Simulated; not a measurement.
# Li, a composed functional: a self-consistent calculation at fixed positions

Program: an electronic-structure code (development build), plane waves with its own PAW datasets. The system is an isolated atom, molecule or cluster in a periodic box.

## Input

Lengths are in Å, energies in eV and positions fractional. Keys for the starting density, mixing and convergence are left out.

```yaml
crystal:
  lattice:
    - [8.291706, 0.0, 0.0]
    - [0.0, 10.966029, 0.0]
    - [0.0, 0.0, 11.636364]
  atoms:
    - { symbol: Li, position: [0.45952, 0.73225, 0.584519] }
kpoints:
  mp_grid: { grid: [1, 1, 1], shift: [0.0, 0.0, 0.0] }
magnetization:
  spin_polarized: false
scf:
  occupations: { method: fermi_dirac }
  lower_state_search: "off"
hamiltonian:
  pseudopotentials: { kind: paw }
  xc: { exchange: r2scan, correlation: pbe }
basis:
  ecutwfc: 500
```

## Result

- Free energy: -203.3918 eV per cell, -203.3918 eV per atom (its zero depends on the PAW datasets)
- Energy extrapolated to zero smearing: -203.3225 eV per cell
- Valence electrons: 3
- k-points at the start of the run: 1
- Spin: not polarised

Electrons near each atom are the smooth valence density's integral over a sphere (radii in Å: Li 1.40). The spheres may overlap, only waves up to 11 Å⁻¹ are summed, and the values aren't ionic charges.

| Atom | Electrons |
|---|---|
| Li 1 | 2.16 |

Long-wave Fourier components of the smooth valence density, as its integral over the cell times exp(-iG·r), in electrons:

| h k l | d, Å | Re | Im |
|---|---|---|---|
| 0 0 1 | 11.636 | -2.37 | 1.39 |
| 0 1 0 | 10.966 | -0.30 | 2.70 |
| 1 0 0 | 8.292 | -2.43 | -0.63 |
| 0 1 1 | 7.981 | -1.03 | -2.32 |
| 0 1 -1 | 7.981 | 1.52 | -2.03 |
| 1 0 1 | 6.753 | 2.28 | -0.65 |
| 1 0 -1 | 6.753 | 1.68 | 1.68 |
| 1 1 0 | 6.614 | 0.84 | -2.20 |
| 1 -1 0 | 6.614 | -0.34 | 2.33 |
| 0 0 2 | 5.818 | 1.12 | -2.00 |
| 1 1 1 | 5.750 | 0.37 | 2.22 |
| 1 1 -1 | 5.750 | -1.76 | 1.40 |
| 1 -1 1 | 5.750 | -0.85 | -2.08 |
| 1 -1 -1 | 5.750 | 1.40 | -1.76 |

This state isn't known to be the ground state.
